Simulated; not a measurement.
# RbTi, a composed functional: a self-consistent calculation at fixed positions

Program: an electronic-structure code (development build), plane waves with its own PAW datasets. The cell is a known structure type with other elements put in, at an estimated volume. It was generated, and needn't be a real material.

## Input

Lengths are in Å, energies in eV and positions fractional. Keys for the starting density, mixing and convergence are left out.

```yaml
crystal:
  lattice:
    - [0.0, 3.294101, 3.294101]
    - [3.294101, 0.0, 3.294101]
    - [3.294101, 3.294101, 0.0]
  atoms:
    - { symbol: Rb, position: [0.0, 0.0, 0.0] }
    - { symbol: Ti, position: [0.5, 0.5, 0.5] }
kpoints:
  mp_grid: { grid: [5, 5, 5], shift: [0.0, 0.0, 0.0] }
magnetization:
  spin_polarized: false
scf:
  occupations: { method: fermi_dirac }
  lower_state_search: "off"
hamiltonian:
  pseudopotentials: { kind: paw }
  xc:
    exchange: { pbe: { weight: 1.0, kappa: 0.828, mu: 0.2555 } }
    correlation: lda
basis:
  ecutwfc: 420
```

## Result

- Free energy: -5859.4309 eV per cell, -2929.7154 eV per atom (its zero depends on the PAW datasets)
- Energy extrapolated to zero smearing: -5859.3168 eV per cell
- Valence electrons: 21
- k-points at the start of the run: 10
- Spin: not polarised

Electrons near each atom are the smooth valence density's integral over a sphere (radii in Å: Rb 1.40, Ti 1.40). The spheres may overlap, only waves up to 11 Å⁻¹ are summed, and the values aren't ionic charges.

| Atom | Electrons |
|---|---|
| Rb 1 | 7.56 |
| Ti 2 | 10.56 |

Long-wave Fourier components of the smooth valence density, as its integral over the cell times exp(-iG·r), in electrons:

| h k l | d, Å | Re | Im |
|---|---|---|---|
| 0 0 1 | 3.804 | -3.20 | 0.00 |
| 0 1 0 | 3.804 | -3.20 | 0.00 |
| 1 0 0 | 3.804 | -3.20 | 0.00 |
| 1 1 1 | 3.804 | -3.20 | 0.00 |
| 0 1 1 | 3.294 | 12.3 | 0.00 |
| 1 0 1 | 3.294 | 12.3 | 0.00 |
| 1 1 0 | 3.294 | 12.3 | 0.00 |
| 0 1 -1 | 2.329 | 8.68 | 0.00 |
| 1 0 -1 | 2.329 | 8.68 | 0.00 |
| 1 1 2 | 2.329 | 8.68 | 0.00 |
| 1 2 1 | 2.329 | 8.68 | 0.00 |
| 1 -1 0 | 2.329 | 8.68 | 0.00 |
| 2 1 1 | 2.329 | 8.68 | 0.00 |
| 1 1 -1 | 1.986 | -3.09 | 0.00 |

This state isn't known to be the ground state.
